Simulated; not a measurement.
# SBeO4, PBE: a self-consistent calculation at fixed positions

Program: an electronic-structure code (development build), plane waves with its own PAW datasets. The cell is strained, with displaced atoms. It was generated, and needn't be a real material.

## Input

Lengths are in Å, energies in eV and positions fractional. Keys for the starting density, mixing and convergence are left out.

```yaml
crystal:
  lattice:
    - [-0.011505, 4.53045, 0.002404]
    - [4.481971, -0.011505, -0.002931]
    - [2.237485, 2.257626, -3.469999]
  atoms:
    - { symbol: S, position: [0.981868, 0.957238, 0.013642] }
    - { symbol: Be, position: [0.78233, 0.237345, 0.529458] }
    - { symbol: O, position: [0.344563, 0.99368, 0.767933] }
    - { symbol: O, position: [0.015746, 0.15914, 0.241797] }
    - { symbol: O, position: [0.883707, 0.237504, 0.731447] }
    - { symbol: O, position: [0.753327, 0.64289, 0.233835] }
kpoints:
  mp_grid: { grid: [5, 5, 5], shift: [0.0, 0.0, 0.5] }
magnetization:
  spin_polarized: false
scf:
  occupations: { method: fermi_dirac }
  lower_state_search: "off"
hamiltonian:
  pseudopotentials: { kind: paw }
  xc: pbe
basis:
  ecutwfc: 420
```

## Result

- Free energy: -3261.4017 eV per cell, -543.5669 eV per atom (its zero depends on the PAW datasets)
- Energy extrapolated to zero smearing: -3261.4017 eV per cell
- Valence electrons: 32
- k-points at the start of the run: 63
- Spin: not polarised

Electrons near each atom are the smooth valence density's integral over a sphere (radii in Å: S 1.32, Be 1.31, O 0.95). The spheres may overlap, only waves up to 11 Å⁻¹ are summed, and the values aren't ionic charges.

| Atom | Electrons |
|---|---|
| S 1 | 9.89 |
| Be 2 | 6.49 |
| O 3 | 6.02 |
| O 4 | 5.78 |
| O 5 | 6.07 |
| O 6 | 6.22 |

Long-wave Fourier components of the smooth valence density, as the integral over the cell of the density times exp(-iG·r), in electrons:

| h k l | d, Å | Re | Im |
|---|---|---|---|
| 1 0 0 | 3.795 | 9.34 | 4.77 |
| 1 0 1 | 3.792 | 7.49 | -5.22 |
| 0 1 1 | 3.767 | 7.80 | 7.81 |
| 0 1 0 | 3.763 | 8.05 | -5.17 |
| 0 0 1 | 3.470 | 2.82 | -0.10 |
| 1 -1 0 | 3.194 | 2.72 | 0.48 |
| 1 1 1 | 3.178 | 1.01 | 2.83 |
| 1 -1 -1 | 2.352 | 1.44 | 8.60 |
| 1 -1 1 | 2.348 | 2.40 | -10.9 |
| 1 1 2 | 2.344 | 1.26 | 10.6 |
| 1 1 0 | 2.343 | 0.96 | -10.7 |
| 2 0 1 | 2.265 | -6.33 | -0.95 |
| 0 2 1 | 2.241 | -4.38 | 2.44 |
| 1 0 -1 | 2.061 | -2.95 | 2.38 |

This state isn't known to be the ground state.
